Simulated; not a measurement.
# LaNi3, PBE: a self-consistent calculation at fixed positions

Program: an electronic-structure code (development build), plane waves with its own PAW datasets. The cell is a known structure type with other elements put in, then strained and with its atoms displaced. It was generated, and needn't be a real material.

## Input

Lengths are in Å, energies in eV and positions fractional. Keys for the starting density, mixing and convergence are left out.

```yaml
crystal:
  lattice:
    - [3.895473, -0.001091, 0.000194]
    - [-0.001091, 3.897781, 0.000241]
    - [0.000194, 0.000241, 3.898329]
  atoms:
    - { symbol: La, position: [0.002148, 0.994506, 0.991727] }
    - { symbol: Ni, position: [0.012219, 0.497377, 0.498714] }
    - { symbol: Ni, position: [0.504137, 0.997197, 0.505873] }
    - { symbol: Ni, position: [0.508809, 0.502654, 0.000988] }
kpoints:
  mp_grid: { grid: [5, 5, 5], shift: [0.5, 0.5, 0.5] }
magnetization:
  spin_polarized: false
scf:
  occupations: { method: fermi_dirac }
  lower_state_search: "off"
hamiltonian:
  pseudopotentials: { kind: paw }
  xc: pbe
basis:
  ecutwfc: 420
```

## Result

- Free energy: -23769.5052 eV per cell, -5942.3763 eV per atom (its zero depends on the PAW datasets)
- Energy extrapolated to zero smearing: -23769.4607 eV per cell
- Valence electrons: 65
- k-points at the start of the run: 63
- Spin: not polarised

Electrons near each atom are the smooth valence density's integral over a sphere (radii in Å: La 1.40, Ni 1.38). The spheres may overlap, only waves up to 11 Å⁻¹ are summed, and the values aren't ionic charges.

| Atom | Electrons |
|---|---|
| La 1 | 8.63 |
| Ni 2 | 17.67 |
| Ni 3 | 17.68 |
| Ni 4 | 17.67 |

Long-wave Fourier components of the smooth valence density, as its integral over the cell times exp(-iG·r), in electrons:

| h k l | d, Å | Re | Im |
|---|---|---|---|
| 0 0 1 | 3.898 | -9.24 | 0.65 |
| 0 1 0 | 3.898 | -9.24 | 0.48 |
| 1 0 0 | 3.896 | -9.26 | -0.01 |
| 0 1 1 | 2.756 | -9.60 | 1.17 |
| 0 1 -1 | 2.756 | -9.57 | -0.53 |
| 1 -1 0 | 2.756 | -9.54 | 1.11 |
| 1 0 1 | 2.756 | -9.56 | 1.01 |
| 1 0 -1 | 2.755 | -9.54 | 1.67 |
| 1 1 0 | 2.755 | -9.60 | 0.02 |
| 1 -1 -1 | 2.251 | 36.4 | -1.81 |
| 1 -1 1 | 2.250 | 36.4 | -2.41 |
| 1 1 1 | 2.250 | 36.4 | -1.87 |
| 1 1 -1 | 2.249 | 36.4 | -1.27 |
| 0 0 2 | 1.949 | 32.0 | -0.59 |

This state isn't known to be the ground state.
